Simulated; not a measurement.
# S4CdAl2, r2SCAN: a self-consistent calculation at fixed positions

Program: an electronic-structure code (development build), plane waves with its own PAW datasets. The cell is strained, with displaced atoms. It was generated, and needn't be a real material.

## Input

Lengths are in Å, energies in eV and positions fractional. Keys for the starting density, mixing and convergence are left out.

```yaml
crystal:
  lattice:
    - [0.010821, 5.652307, 0.023453]
    - [5.659282, 0.010821, 0.031242]
    - [2.806078, 2.809813, -5.195363]
  atoms:
    - { symbol: S, position: [0.345213, 0.359479, 0.741783] }
    - { symbol: S, position: [0.603982, 0.118215, 0.280335] }
    - { symbol: S, position: [0.899765, 0.878797, 0.740373] }
    - { symbol: S, position: [0.110364, 0.636481, 0.280741] }
    - { symbol: Cd, position: [0.503728, 0.535263, 0.973615] }
    - { symbol: Al, position: [0.721638, 0.251284, 0.510295] }
    - { symbol: Al, position: [0.989437, 0.019055, 0.003939] }
kpoints:
  mp_grid: { grid: [4, 4, 4], shift: [0.5, 0.5, 0.0] }
magnetization:
  spin_polarized: false
scf:
  occupations: { method: fermi_dirac }
  lower_state_search: "off"
hamiltonian:
  pseudopotentials: { kind: paw }
  xc: r2scan
basis:
  ecutwfc: 500
```

## Result

- Free energy: -12979.4174 eV per cell, -1854.2025 eV per atom (its zero depends on the PAW datasets)
- Energy extrapolated to zero smearing: -12979.4174 eV per cell
- Valence electrons: 50
- k-points at the start of the run: 32
- Spin: not polarised

Electrons near each atom are the smooth valence density's integral over a sphere (radii in Å: S 1.32, Cd 1.40, Al 1.40). The spheres may overlap, only waves up to 11 Å⁻¹ are summed, and the values aren't ionic charges.

| Atom | Electrons |
|---|---|
| S 1 | 5.46 |
| S 2 | 5.39 |
| S 3 | 5.37 |
| S 4 | 5.30 |
| Cd 5 | 18.77 |
| Al 6 | 2.10 |
| Al 7 | 2.10 |

Long-wave Fourier components of the smooth valence density, as its integral over the cell times exp(-iG·r), in electrons:

| h k l | d, Å | Re | Im |
|---|---|---|---|
| 0 0 1 | 5.222 | 14.6 | 2.99 |
| 0 1 0 | 4.999 | -14.3 | 2.12 |
| 1 0 0 | 4.988 | -14.7 | 0.68 |
| 1 0 1 | 4.954 | -14.2 | -2.48 |
| 0 1 1 | 4.953 | -14.7 | 2.14 |
| 1 1 1 | 4.007 | 15.7 | -3.00 |
| 1 -1 0 | 3.992 | 15.3 | 1.93 |
| 1 1 0 | 3.200 | 13.7 | 8.32 |
| 1 -1 1 | 3.174 | 14.3 | 16.8 |
| 1 -1 -1 | 3.168 | 16.3 | -10.7 |
| 1 1 2 | 3.158 | 14.1 | -9.97 |
| 0 1 -1 | 2.980 | -12.6 | 5.26 |
| 1 0 -1 | 2.975 | -13.3 | 1.63 |
| 1 0 2 | 2.953 | -12.9 | -3.22 |

This state isn't known to be the ground state.
